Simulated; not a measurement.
# Ga2Na2P4Rb4, a composed functional: a self-consistent calculation at fixed positions

Program: an electronic-structure code (development build), plane waves with its own PAW datasets. The cell is a known structure type with other elements put in, at an estimated volume, with no exact symmetry. It was generated, and needn't be a real material.

## Input

Lengths are in Å, energies in eV and positions fractional. Keys for the starting density, mixing and convergence are left out.

```yaml
crystal:
  lattice:
    - [-0.06571826, -0.00579514, 6.60877373]
    - [6.76223733, -0.03209593, -0.06789429]
    - [3.3788137, 7.31851128, -3.34489284]
  atoms:
    - { symbol: Ga, position: [0.772646, 0.496763, 0.997115] }
    - { symbol: Ga, position: [0.28111, 0.517141, 0.023667] }
    - { symbol: Na, position: [0.243013, 0.964408, 0.962962] }
    - { symbol: Na, position: [0.718948, 0.972584, 0.997194] }
    - { symbol: P, position: [0.601147, 0.587404, 0.183181] }
    - { symbol: P, position: [0.435016, 0.403408, 0.806217] }
    - { symbol: P, position: [0.909306, 0.777291, 0.81969] }
    - { symbol: P, position: [0.054609, 0.19942, 0.196783] }
    - { symbol: Rb, position: [0.805876, 0.423921, 0.678587] }
    - { symbol: Rb, position: [0.15353, 0.579221, 0.336292] }
    - { symbol: Rb, position: [0.693421, 0.055863, 0.358266] }
    - { symbol: Rb, position: [0.319945, 0.960653, 0.649297] }
kpoints:
  mp_grid: { grid: [3, 3, 3], shift: [0.0, 0.5, 0.0] }
magnetization:
  spin_polarized: false
scf:
  occupations: { method: gaussian, width: 0.0233 }
  lower_state_search: "off"
hamiltonian:
  pseudopotentials: { kind: paw }
  xc: { exchange: { b88: 0.78, pbe: 0.22 }, correlation: lyp }
basis:
  ecutwfc: 420
```

## Result

- Free energy: -26706.9790 eV per cell, -2225.5816 eV per atom (its zero depends on the PAW datasets)
- Energy extrapolated to zero smearing: -26706.9790 eV per cell
- Valence electrons: 100
- k-points at the start of the run: 14
- Spin: not polarised

Electrons near each atom are the smooth valence density's integral over a sphere (radii in Å: Ga 1.40, Na 1.40, P 1.39, Rb 1.40). The spheres may overlap, only waves up to 11 Å⁻¹ are summed, and the values aren't ionic charges.

| Atom | Electrons |
|---|---|
| Ga 1 | 12.25 |
| Ga 2 | 12.06 |
| Na 3 | 8.36 |
| Na 4 | 8.37 |
| P 5 | 4.63 |
| P 6 | 4.40 |
| P 7 | 4.55 |
| P 8 | 4.43 |
| Rb 9 | 7.53 |
| Rb 10 | 7.50 |
| Rb 11 | 7.49 |
| Rb 12 | 7.48 |

Long-wave Fourier components of the smooth valence density, as its integral over the cell times exp(-iG·r), in electrons:

| h k l | d, Å | Re | Im |
|---|---|---|---|
| 0 0 1 | 7.331 | 30.6 | 1.01 |
| 0 1 0 | 6.162 | -11.3 | 3.50 |
| 0 1 1 | 6.117 | -12.5 | 7.66 |
| 1 0 -1 | 6.029 | -1.13 | 3.41 |
| 1 0 0 | 6.020 | -0.54 | 2.64 |
| 1 -1 -1 | 4.774 | -10.9 | -0.21 |
| 1 1 0 | 4.679 | 1.86 | -0.98 |
| 1 -1 0 | 4.010 | -8.54 | -1.77 |
| 1 -1 -2 | 3.991 | 1.18 | 4.48 |
| 0 1 -1 | 3.979 | -8.58 | 1.55 |
| 1 1 -1 | 3.959 | -9.02 | -1.04 |
| 0 1 2 | 3.943 | -4.43 | 10.3 |
| 1 0 -2 | 3.933 | -1.44 | -2.64 |
| 1 1 1 | 3.930 | 13.3 | -1.57 |

This state isn't known to be the ground state.
